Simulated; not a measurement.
# N2P4, PBE: a self-consistent calculation at fixed positions

Program: an electronic-structure code (development build), plane waves with its own PAW datasets. The cell is a known structure type with other elements put in, at an estimated volume. It was generated, and needn't be a real material.

## Input

Lengths are in Å, energies in eV and positions fractional. Keys for the starting density, mixing and convergence are left out.

```yaml
crystal:
  lattice:
    - [4.885916, 0.0, 0.0]
    - [0.0, 5.644514, 0.0]
    - [0.0, 0.0, 2.790785]
  atoms:
    - { symbol: "N", position: [0.0, 0.0, 0.0] }
    - { symbol: "N", position: [0.5, 0.5, 0.5] }
    - { symbol: P, position: [0.1614, 0.3725, 0.0] }
    - { symbol: P, position: [0.8386, 0.6275, 0.0] }
    - { symbol: P, position: [0.6614, 0.1275, 0.5] }
    - { symbol: P, position: [0.3386, 0.8725, 0.5] }
kpoints:
  mp_grid: { grid: [4, 3, 6], shift: [0.5, 0.5, 0.5] }
magnetization:
  spin_polarized: false
scf:
  occupations: { method: methfessel_paxton, width: 0.2786 }
  lower_state_search: "off"
hamiltonian:
  pseudopotentials: { kind: paw }
  xc: pbe
basis:
  ecutwfc: 420
```

## Result

- Free energy: -3782.9402 eV per cell, -630.4900 eV per atom (its zero depends on the PAW datasets)
- Energy extrapolated to zero smearing: -3782.9437 eV per cell
- Valence electrons: 30
- k-points at the start of the run: 12
- Spin: not polarised

Electrons near each atom are the smooth valence density's integral over a sphere (radii in Å: N 1.02, P 1.39). The spheres may overlap, only waves up to 11 Å⁻¹ are summed, and the values aren't ionic charges.

| Atom | Electrons |
|---|---|
| N 1 | 4.54 |
| N 2 | 4.54 |
| P 3 | 4.53 |
| P 4 | 4.53 |
| P 5 | 4.53 |
| P 6 | 4.53 |

Long-wave Fourier components of the smooth valence density, as its integral over the cell times exp(-iG·r), in electrons:

| h k l | d, Å | Re | Im |
|---|---|---|---|
| 1 1 0 | 3.694 | 3.95 | 0.00 |
| 1 -1 0 | 3.694 | 3.95 | 0.00 |
| 0 2 0 | 2.822 | 6.16 | 0.00 |
| 0 1 1 | 2.502 | 2.62 | 0.00 |
| 0 1 -1 | 2.502 | 2.62 | 0.00 |
| 1 2 0 | 2.444 | 3.19 | 0.00 |
| 1 -2 0 | 2.444 | -3.19 | 0.00 |
| 2 0 0 | 2.443 | 3.85 | 0.00 |
| 1 0 1 | 2.423 | 7.19 | 0.00 |
| 1 0 -1 | 2.423 | 7.19 | 0.00 |
| 2 1 0 | 2.242 | -1.71 | 0.00 |
| 2 -1 0 | 2.242 | 1.71 | 0.00 |
| 1 1 1 | 2.227 | -1.50 | 0.00 |
| 1 1 -1 | 2.227 | -1.50 | 0.00 |

This state isn't known to be the ground state.
